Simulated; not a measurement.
# Re8B8, PBE: a self-consistent calculation at fixed positions

Program: an electronic-structure code (development build), plane waves with its own PAW datasets. The cell is strained, with displaced atoms. It was generated, and needn't be a real material.

## Input

Lengths are in Å, energies in eV and positions fractional. Keys for the starting density, mixing and convergence are left out.

```yaml
crystal:
  lattice:
    - [0.005046, -0.004078, 4.117408]
    - [5.192775, -5.211088, 2.070199]
    - [5.172741, 5.1961, -2.057484]
  atoms:
    - { symbol: Re, position: [0.005189, 0.625881, 0.372402] }
    - { symbol: Re, position: [0.623789, 0.119908, 0.618563] }
    - { symbol: Re, position: [0.747806, 0.880901, 0.117517] }
    - { symbol: Re, position: [0.630112, 0.376593, 0.878335] }
    - { symbol: Re, position: [0.996092, 0.376852, 0.629529] }
    - { symbol: Re, position: [0.372163, 0.622683, 0.120316] }
    - { symbol: Re, position: [0.253724, 0.11751, 0.881693] }
    - { symbol: Re, position: [0.390665, 0.877149, 0.37764] }
    - { symbol: B, position: [0.580367, 0.563235, 0.432755] }
    - { symbol: B, position: [0.155806, 0.069011, 0.566092] }
    - { symbol: B, position: [0.219388, 0.930572, 0.067821] }
    - { symbol: B, position: [0.158986, 0.429454, 0.932664] }
    - { symbol: B, position: [0.426523, 0.433659, 0.568505] }
    - { symbol: B, position: [0.84625, 0.571331, 0.064107] }
    - { symbol: B, position: [0.793345, 0.069369, 0.930054] }
    - { symbol: B, position: [0.845848, 0.940724, 0.429056] }
kpoints:
  mp_grid: { grid: [5, 3, 3], shift: [0.0, 0.5, 0.0] }
magnetization:
  spin_polarized: false
scf:
  occupations: { method: fermi_dirac }
  lower_state_search: "off"
hamiltonian:
  pseudopotentials: { kind: paw }
  xc: pbe
basis:
  ecutwfc: 420
```

## Result

- Free energy: -88189.7222 eV per cell, -5511.8576 eV per atom (its zero depends on the PAW datasets)
- Energy extrapolated to zero smearing: -88189.5874 eV per cell
- Valence electrons: 144
- k-points at the start of the run: 23
- Spin: not polarised

Electrons near each atom are the smooth valence density's integral over a sphere (radii in Å: Re 1.40, B 1.15). The spheres may overlap, only waves up to 11 Å⁻¹ are summed, and the values aren't ionic charges.

| Atom | Electrons |
|---|---|
| Re 1 | 14.06 |
| Re 2 | 14.16 |
| Re 3 | 14.15 |
| Re 4 | 14.16 |
| Re 5 | 14.10 |
| Re 6 | 14.14 |
| Re 7 | 14.14 |
| Re 8 | 14.15 |
| B 9 | 3.30 |
| B 10 | 3.37 |
| B 11 | 3.41 |
| B 12 | 3.38 |
| B 13 | 3.30 |
| B 14 | 3.35 |
| B 15 | 3.37 |
| B 16 | 3.39 |

Long-wave Fourier components of the smooth valence density, as its integral over the cell times exp(-iG·r), in electrons:

| h k l | d, Å | Re | Im |
|---|---|---|---|
| 0 1 0 | 7.353 | 0.96 | 0.21 |
| 0 0 1 | 7.332 | 1.23 | 0.04 |
| 0 1 -1 | 5.202 | -49.7 | 0.41 |
| 0 1 1 | 5.183 | 49.0 | -0.12 |
| 1 1 -1 | 3.831 | 6.06 | -0.79 |
| 1 1 0 | 3.830 | -7.15 | 0.04 |
| 1 0 0 | 3.826 | -7.54 | 0.70 |
| 1 0 -1 | 3.823 | -5.32 | -1.21 |
| 0 2 0 | 3.677 | 12.5 | -0.08 |
| 0 0 2 | 3.666 | 12.3 | 0.19 |
| 0 2 -1 | 3.291 | 1.43 | -0.16 |
| 0 1 -2 | 3.286 | 2.03 | -0.20 |
| 0 2 1 | 3.282 | -0.45 | 0.75 |
| 0 1 2 | 3.276 | 1.53 | 0.13 |

This state isn't known to be the ground state.
